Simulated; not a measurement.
# Al2Er2Si2As, PBE: a self-consistent calculation at fixed positions

Program: an electronic-structure code (development build), plane waves with its own PAW datasets. The cell is a crystal's, with a point defect. It was generated, and needn't be a real material.

## Input

Lengths are in Å, energies in eV and positions fractional. Keys for the starting density, mixing and convergence are left out.

```yaml
crystal:
  lattice:
    - [-0.066115, 4.162897, 0.004087]
    - [5.270296, -2.164431, 0.051961]
    - [1.193991, -0.026582, -6.585614]
  atoms:
    - { symbol: Al, position: [0.35724, 0.650631, 0.859558] }
    - { symbol: Al, position: [0.668506, 0.387371, 0.139009] }
    - { symbol: Er, position: [0.545852, 0.235569, 0.689426] }
    - { symbol: Er, position: [0.369931, 0.767633, 0.314731] }
    - { symbol: Si, position: [0.078647, 0.124716, 0.412814] }
    - { symbol: Si, position: [0.909562, 0.842399, 0.626418] }
    - { symbol: As, position: [0.052776, 0.008019, 0.994252] }
kpoints:
  mp_grid: { grid: [5, 4, 3], shift: [0.5, 0.0, 0.5] }
magnetization:
  spin_polarized: false
scf:
  occupations: { method: fermi_dirac }
  lower_state_search: "off"
hamiltonian:
  pseudopotentials: { kind: paw }
  xc: pbe
basis:
  ecutwfc: 420
```

## Result

- Free energy: -31375.6900 eV per cell, -4482.2414 eV per atom (its zero depends on the PAW datasets)
- Energy extrapolated to zero smearing: -31375.1794 eV per cell
- Valence electrons: 73
- k-points at the start of the run: 31
- Spin: not polarised

Electrons near each atom are the smooth valence density's integral over a sphere (radii in Å: Al 1.40, Er 1.40, Si 1.40, As 1.40). The spheres may overlap, only waves up to 11 Å⁻¹ are summed, and the values aren't ionic charges.

| Atom | Electrons |
|---|---|
| Al 1 | 1.98 |
| Al 2 | 1.86 |
| Er 3 | 20.16 |
| Er 4 | 20.04 |
| Si 5 | 3.84 |
| Si 6 | 3.89 |
| As 7 | 14.01 |

Long-wave Fourier components of the smooth valence density, as its integral over the cell times exp(-iG·r), in electrons:

| h k l | d, Å | Re | Im |
|---|---|---|---|
| 0 0 1 | 6.598 | -3.72 | 1.31 |
| 0 1 0 | 5.161 | 17.7 | -0.08 |
| 0 1 1 | 4.444 | 36.2 | -0.46 |
| 1 -1 0 | 3.901 | -5.30 | -9.08 |
| 1 0 0 | 3.819 | -14.4 | -11.0 |
| 0 1 -1 | 3.769 | -20.2 | -1.13 |
| 1 -1 -1 | 3.459 | -6.84 | -8.05 |
| 1 0 1 | 3.394 | 3.05 | -4.19 |
| 0 0 2 | 3.299 | -10.6 | 1.15 |
| 1 -1 1 | 3.265 | 36.2 | 5.38 |
| 1 0 -1 | 3.222 | 31.2 | 2.96 |
| 0 1 2 | 3.019 | -11.0 | 0.79 |
| 1 -2 0 | 2.693 | 28.9 | 3.33 |
| 1 -2 -1 | 2.618 | -15.4 | -9.47 |

This state isn't known to be the ground state.
